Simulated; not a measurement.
# O2Br2Ir2, r2SCAN: a self-consistent calculation at fixed positions

Program: an electronic-structure code (development build), plane waves with its own PAW datasets. The cell is a known structure type with other elements put in, at an estimated volume. It was generated, and needn't be a real material.

## Input

Lengths are in Å, energies in eV and positions fractional. Keys for the starting density, mixing and convergence are left out.

```yaml
crystal:
  lattice:
    - [3.56297935, 0.0, 0.0]
    - [0.0, 3.56297935, 0.0]
    - [0.0, 0.0, 7.34938363]
  atoms:
    - { symbol: O, position: [0.0, 0.0, 0.0] }
    - { symbol: O, position: [0.5, 0.5, 0.0] }
    - { symbol: Br, position: [0.0, 0.5, 0.653] }
    - { symbol: Br, position: [0.5, 0.0, 0.347] }
    - { symbol: Ir, position: [0.0, 0.5, 0.154] }
    - { symbol: Ir, position: [0.5, 0.0, 0.846] }
kpoints:
  mp_grid: { grid: [5, 5, 3], shift: [0.5, 0.5, 0.0] }
magnetization:
  spin_polarized: false
scf:
  occupations: { method: fermi_dirac, width: 0.084 }
  lower_state_search: "off"
hamiltonian:
  pseudopotentials: { kind: paw }
  xc: r2scan
basis:
  ecutwfc: 500
```

## Result

- Free energy: -30612.8309 eV per cell, -5102.1385 eV per atom (its zero depends on the PAW datasets)
- Energy extrapolated to zero smearing: -30612.7930 eV per cell
- Valence electrons: 60
- k-points at the start of the run: 12
- Spin: not polarised

Electrons near each atom are the smooth valence density's integral over a sphere (radii in Å: O 0.95, Br 1.40, Ir 1.40). The spheres may overlap, only waves up to 11 Å⁻¹ are summed, and the values aren't ionic charges.

| Atom | Electrons |
|---|---|
| O 1 | 5.65 |
| O 2 | 5.65 |
| Br 3 | 6.10 |
| Br 4 | 6.10 |
| Ir 5 | 15.83 |
| Ir 6 | 15.83 |

Long-wave Fourier components of the smooth valence density, as its integral over the cell times exp(-iG·r), in electrons:

| h k l | d, Å | Re | Im |
|---|---|---|---|
| 0 0 1 | 7.349 | 21.8 | 0.00 |
| 0 0 2 | 3.675 | -1.22 | 0.00 |
| 0 1 1 | 3.206 | 0.00 | 12.0 |
| 0 1 -1 | 3.206 | 0.00 | -12.0 |
| 1 0 1 | 3.206 | 0.00 | -12.0 |
| 1 0 -1 | 3.206 | 0.00 | 12.0 |
| 0 1 2 | 2.558 | 0.00 | 19.3 |
| 0 1 -2 | 2.558 | 0.00 | -19.3 |
| 1 0 2 | 2.558 | 0.00 | -19.3 |
| 1 0 -2 | 2.558 | 0.00 | 19.3 |
| 1 1 0 | 2.519 | -12.7 | 0.00 |
| 1 -1 0 | 2.519 | -12.7 | 0.00 |
| 0 0 3 | 2.450 | -4.52 | 0.00 |
| 1 1 1 | 2.383 | 0.44 | 0.00 |

This state isn't known to be the ground state.
